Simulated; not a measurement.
# Cu2CaS2, a composed functional: a self-consistent calculation at fixed positions

Program: an electronic-structure code (development build), plane waves with its own PAW datasets. The cell is strained, with displaced atoms. It was generated, and needn't be a real material.

## Input

Lengths are in Å, energies in eV and positions fractional. Keys for the starting density, mixing and convergence are left out.

```yaml
crystal:
  lattice:
    - [2.04234, 3.418813, -0.042891]
    - [-1.895619, 3.334103, -0.015575]
    - [-0.045224, -0.055885, 6.568481]
  atoms:
    - { symbol: Cu, position: [0.386101, 0.334167, 0.368602], spin: 1.0 }
    - { symbol: Cu, position: [0.65617, 0.66789, 0.632533], spin: 1.0 }
    - { symbol: Ca, position: [0.007518, 0.953448, 0.977579], spin: 0.0 }
    - { symbol: S, position: [0.322159, 0.346397, 0.726756], spin: 0.0 }
    - { symbol: S, position: [0.674368, 0.651781, 0.266032], spin: 0.0 }
kpoints:
  mp_grid: { grid: [3, 3, 2], shift: [0, 0, 0] }
magnetization:
  spin_polarized: true
scf:
  occupations: { method: cold, width: 0.0111 }
hamiltonian:
  pseudopotentials: { kind: paw }
  xc:
    exchange: pbe
    correlation: pbe
    exx: { coeff: 0.128, omega: 0.312 }
basis:
  ecutwfc: 420
```

## Result

The hybrid ran on the mesh above. Its free energy and density were then corrected to a 5×5×3 mesh, by adding the change that a PBE run showed between the two meshes.

- Free energy: -16875.8914 eV per cell, -3375.1783 eV per atom (its zero depends on the PAW datasets)
- Valence electrons: 60
- k-points at the start of the run: 10
- Spin: collinear, with every site's spin moment under 0.01 μB

Electrons near each atom are the smooth valence density's integral over a sphere (radii in Å: Cu 1.40, Ca 1.40, S 1.32). The spheres may overlap, only waves up to 11 Å⁻¹ are summed, and the values aren't ionic charges.

| Atom | Electrons |
|---|---|
| Cu 1 | 18.80 |
| Cu 2 | 18.76 |
| Ca 3 | 8.49 |
| S 4 | 5.56 |
| S 5 | 5.53 |

Long-wave Fourier components of the smooth valence density, as its integral over the cell times exp(-iG·r), in electrons:

| h k l | d, Å | Re | Im |
|---|---|---|---|
| 0 0 1 | 6.567 | -16.9 | 1.22 |
| 1 0 0 | 3.465 | -17.0 | 2.38 |
| 1 1 0 | 3.374 | -6.74 | 2.81 |
| 0 1 0 | 3.337 | -13.0 | 1.86 |
| 0 0 2 | 3.284 | -2.86 | 1.46 |
| 1 0 -1 | 3.090 | 30.2 | -4.84 |
| 1 0 1 | 3.039 | 7.60 | 1.12 |
| 1 1 -1 | 3.022 | -3.45 | 2.49 |
| 1 1 1 | 2.981 | 27.2 | -1.87 |
| 0 1 1 | 2.979 | 0.81 | 2.55 |
| 0 1 -1 | 2.972 | 30.0 | 0.84 |
| 1 0 -2 | 2.408 | -11.4 | 0.72 |
| 1 1 -2 | 2.373 | 30.2 | -3.53 |
| 1 0 2 | 2.360 | 25.6 | -1.80 |

This state isn't known to be the ground state.
